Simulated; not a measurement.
# Zn2P2Ca, PBE: a self-consistent calculation at fixed positions

Program: an electronic-structure code (development build), plane waves with its own PAW datasets. The cell matches entry 7221217 of the Crystallography Open Database, at 0.983 times its volume per atom.

## Input

Lengths are in Å, energies in eV and positions fractional. Keys for the starting density, mixing and convergence are left out.

```yaml
crystal:
  lattice:
    - [2.007168, 3.476517, 0.0]
    - [-2.007168, 3.476517, 0.0]
    - [0.0, 0.0, 6.79594]
  atoms:
    - { symbol: Zn, position: [0.3333, 0.3334, 0.6318] }
    - { symbol: Zn, position: [0.6667, 0.6666, 0.3682] }
    - { symbol: P, position: [0.3333, 0.3334, 0.2606] }
    - { symbol: P, position: [0.6667, 0.6666, 0.7394] }
    - { symbol: Ca, position: [0.0, 0.0, 0.0] }
kpoints:
  mp_grid: { grid: [5, 5, 3], shift: [0.0, 0.0, 0.5] }
magnetization:
  spin_polarized: false
scf:
  occupations: { method: fermi_dirac }
  lower_state_search: "off"
hamiltonian:
  pseudopotentials: { kind: paw }
  xc: pbe
basis:
  ecutwfc: 420
```

## Result

- Free energy: -9969.8354 eV per cell, -1993.9671 eV per atom (its zero depends on the PAW datasets)
- Energy extrapolated to zero smearing: -9969.8350 eV per cell
- Valence electrons: 44
- k-points at the start of the run: 24
- Spin: not polarised

Electrons near each atom are the smooth valence density's integral over a sphere (radii in Å: Zn 1.40, P 1.39, Ca 1.40). The spheres may overlap, only waves up to 11 Å⁻¹ are summed, and the values aren't ionic charges.

| Atom | Electrons |
|---|---|
| Zn 1 | 11.34 |
| Zn 2 | 11.34 |
| P 3 | 4.68 |
| P 4 | 4.68 |
| Ca 5 | 8.47 |

Long-wave Fourier components of the smooth valence density, as its integral over the cell times exp(-iG·r), in electrons:

| h k l | d, Å | Re | Im |
|---|---|---|---|
| 0 0 1 | 6.796 | -6.83 | 0.00 |
| 1 0 0 | 3.477 | -5.21 | 0.00 |
| 1 1 0 | 3.477 | -5.21 | 0.00 |
| 0 1 0 | 3.477 | -5.22 | 0.00 |
| 1 0 1 | 3.095 | 19.2 | 0.00 |
| 1 0 -1 | 3.095 | 4.11 | 0.00 |
| 1 1 1 | 3.095 | 4.11 | 0.00 |
| 1 1 -1 | 3.095 | 19.2 | 0.00 |
| 0 1 1 | 3.095 | 19.2 | 0.00 |
| 0 1 -1 | 3.095 | 4.12 | 0.00 |
| 1 0 2 | 2.430 | -6.35 | 0.00 |
| 1 0 -2 | 2.430 | 18.8 | 0.00 |
| 1 1 2 | 2.430 | 18.8 | 0.00 |
| 1 1 -2 | 2.430 | -6.35 | 0.00 |

This state isn't known to be the ground state.
